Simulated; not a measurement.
# Cr2Nd4F8, r2SCAN: a self-consistent calculation at fixed positions

Program: an electronic-structure code (development build), plane waves with its own PAW datasets. The cell is a known structure type with other elements put in, at an estimated volume. It was generated, and needn't be a real material.

## Input

Lengths are in Å, energies in eV and positions fractional. Keys for the starting density, mixing and convergence are left out.

```yaml
crystal:
  lattice:
    - [3.557096, 0.0, 0.0]
    - [0.0, 10.145372, 0.0]
    - [-0.299261, 0.0, 6.011354]
  atoms:
    - { symbol: Cr, position: [0.0, 0.0, 0.0] }
    - { symbol: Cr, position: [0.0, 0.5, 0.5] }
    - { symbol: Nd, position: [0.5128, 0.1826, 0.4272] }
    - { symbol: Nd, position: [0.4872, 0.6826, 0.0728] }
    - { symbol: Nd, position: [0.4872, 0.8174, 0.5728] }
    - { symbol: Nd, position: [0.5128, 0.3174, 0.9272] }
    - { symbol: F, position: [0.5627, 0.4507, 0.2619] }
    - { symbol: F, position: [0.4373, 0.9507, 0.2381] }
    - { symbol: F, position: [0.4373, 0.5493, 0.7381] }
    - { symbol: F, position: [0.5627, 0.0493, 0.7619] }
    - { symbol: F, position: [0.0061, 0.1922, 0.1367] }
    - { symbol: F, position: [0.9939, 0.6922, 0.3633] }
    - { symbol: F, position: [0.9939, 0.8078, 0.8633] }
    - { symbol: F, position: [0.0061, 0.3078, 0.6367] }
kpoints:
  mp_grid: { grid: [5, 2, 3], shift: [0.0, 0.0, 0.0] }
magnetization:
  spin_polarized: false
scf:
  occupations: { method: cold, width: 0.125 }
hamiltonian:
  pseudopotentials: { kind: paw }
  xc: r2scan
basis:
  ecutwfc: 500
```

## Result

- Free energy: -42619.1388 eV per cell, -3044.2242 eV per atom (its zero depends on the PAW datasets)
- Energy extrapolated to zero smearing: -42619.1117 eV per cell
- Valence electrons: 140
- k-points at the start of the run: 16
- Spin: not polarised

Electrons near each atom are the smooth valence density's integral over a sphere (radii in Å: Cr 1.40, Nd 1.40, F 0.96). The spheres may overlap, only waves up to 11 Å⁻¹ are summed, and the values aren't ionic charges.

| Atom | Electrons |
|---|---|
| Cr 1 | 13.19 |
| Cr 2 | 13.19 |
| Nd 3 | 11.66 |
| Nd 4 | 11.66 |
| Nd 5 | 11.66 |
| Nd 6 | 11.66 |
| F 7 | 6.73 |
| F 8 | 6.73 |
| F 9 | 6.73 |
| F 10 | 6.73 |
| F 11 | 6.77 |
| F 12 | 6.77 |
| F 13 | 6.77 |
| F 14 | 6.77 |

Long-wave Fourier components of the smooth valence density, as its integral over the cell times exp(-iG·r), in electrons:

| h k l | d, Å | Re | Im |
|---|---|---|---|
| 0 1 1 | 5.172 | 16.3 | 0.00 |
| 0 1 -1 | 5.172 | 16.3 | 0.00 |
| 0 2 0 | 5.073 | -1.65 | 0.00 |
| 0 2 1 | 3.877 | -9.46 | 0.00 |
| 0 2 -1 | 3.877 | 9.46 | 0.00 |
| 1 0 0 | 3.553 | -9.06 | 0.00 |
| 1 1 0 | 3.353 | 3.99 | 0.00 |
| 1 -1 0 | 3.353 | -3.99 | 0.00 |
| 0 0 2 | 3.006 | 10.4 | 0.00 |
| 1 1 -1 | 2.989 | 39.7 | 0.00 |
| 1 -1 -1 | 2.989 | 39.7 | 0.00 |
| 0 3 1 | 2.947 | 29.4 | 0.00 |
| 0 3 -1 | 2.947 | 29.4 | 0.00 |
| 1 2 0 | 2.910 | 3.69 | 0.00 |

This state isn't known to be the ground state.
